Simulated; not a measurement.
# Pt8In15, r2SCAN: a self-consistent calculation at fixed positions

Program: an electronic-structure code (development build), plane waves with its own PAW datasets. The cell is a crystal's, with a point defect. It was generated, and needn't be a real material.

## Input

Lengths are in Å, energies in eV and positions fractional. Keys for the starting density, mixing and convergence are left out.

```yaml
crystal:
  lattice:
    - [-0.100916, 6.466522, 6.319525]
    - [9.570434, -0.108387, 3.116776]
    - [6.392375, -0.150633, -6.269809]
  atoms:
    - { symbol: Pt, position: [0.008515, 0.989177, 0.024896] }
    - { symbol: Pt, position: [0.499554, 0.005106, 0.998977] }
    - { symbol: Pt, position: [0.010264, 0.994447, 0.512967] }
    - { symbol: Pt, position: [0.003922, 0.499015, 0.241304] }
    - { symbol: Pt, position: [0.499758, 0.993643, 0.500053] }
    - { symbol: Pt, position: [0.505899, 0.488285, 0.247171] }
    - { symbol: Pt, position: [0.980651, 0.508874, 0.727622] }
    - { symbol: Pt, position: [0.505199, 0.490684, 0.758432] }
    - { symbol: In, position: [0.265374, 0.103853, 0.087294] }
    - { symbol: In, position: [0.246681, 0.127194, 0.555155] }
    - { symbol: In, position: [0.232473, 0.625681, 0.310259] }
    - { symbol: In, position: [0.732815, 0.126841, 0.553159] }
    - { symbol: In, position: [0.744949, 0.626153, 0.308372] }
    - { symbol: In, position: [0.229659, 0.650027, 0.781362] }
    - { symbol: In, position: [0.761943, 0.628426, 0.839501] }
    - { symbol: In, position: [0.742635, 0.374986, 0.179809] }
    - { symbol: In, position: [0.230253, 0.380617, 0.171351] }
    - { symbol: In, position: [0.750555, 0.365382, 0.699517] }
    - { symbol: In, position: [0.723016, 0.883011, 0.418093] }
    - { symbol: In, position: [0.254328, 0.36792, 0.688281] }
    - { symbol: In, position: [0.265824, 0.875451, 0.44634] }
    - { symbol: In, position: [0.760083, 0.855775, 0.941494] }
    - { symbol: In, position: [0.252253, 0.882906, 0.930415] }
kpoints:
  mp_grid: { grid: [3, 3, 3], shift: [0.5, 0.5, 0.0] }
magnetization:
  spin_polarized: false
scf:
  occupations: { method: fermi_dirac }
  lower_state_search: "off"
hamiltonian:
  pseudopotentials: { kind: paw }
  xc: r2scan
basis:
  ecutwfc: 500
```

## Result

- Free energy: -184482.1167 eV per cell, -8020.9616 eV per atom (its zero depends on the PAW datasets)
- Energy extrapolated to zero smearing: -184481.9751 eV per cell
- Valence electrons: 339
- k-points at the start of the run: 14
- Spin: not polarised

Electrons near each atom are the smooth valence density's integral over a sphere (radii in Å: Pt 1.40, In 1.40). The spheres may overlap, only waves up to 11 Å⁻¹ are summed, and the values aren't ionic charges.

| Atom | Electrons |
|---|---|
| Pt 1 | 17.08 |
| Pt 2 | 17.13 |
| Pt 3 | 17.13 |
| Pt 4 | 17.36 |
| Pt 5 | 17.32 |
| Pt 6 | 17.11 |
| Pt 7 | 17.12 |
| Pt 8 | 17.08 |
| In 9 | 11.59 |
| In 10 | 11.56 |
| In 11 | 11.56 |
| In 12 | 11.52 |
| In 13 | 11.55 |
| In 14 | 11.55 |
| In 15 | 11.69 |
| In 16 | 11.55 |
| In 17 | 11.55 |
| In 18 | 11.47 |
| In 19 | 11.57 |
| In 20 | 11.53 |
| In 21 | 11.60 |
| In 22 | 11.60 |
| In 23 | 11.51 |

Long-wave Fourier components of the smooth valence density, as its integral over the cell times exp(-iG·r), in electrons:

| h k l | d, Å | Re | Im |
|---|---|---|---|
| 1 0 -1 | 7.641 | 5.64 | -4.98 |
| 0 1 1 | 7.618 | -8.43 | 9.87 |
| 0 1 0 | 7.347 | -5.34 | 10.6 |
| 1 1 0 | 7.300 | -12.6 | -9.61 |
| 1 0 0 | 6.405 | -0.91 | -10.4 |
| 1 -1 -1 | 5.962 | 10.5 | -8.41 |
| 0 0 1 | 5.739 | -8.98 | 0.53 |
| 0 2 1 | 4.930 | 3.35 | 2.72 |
| 1 1 -1 | 4.813 | -3.20 | -12.4 |
| 1 -1 -2 | 4.474 | 9.59 | -0.14 |
| 1 2 0 | 4.463 | -9.24 | -7.81 |
| 2 0 -1 | 4.358 | 15.8 | 9.16 |
| 2 1 -1 | 4.281 | 2.01 | -0.56 |
| 1 2 1 | 4.269 | -10.4 | 4.43 |

This state isn't known to be the ground state.
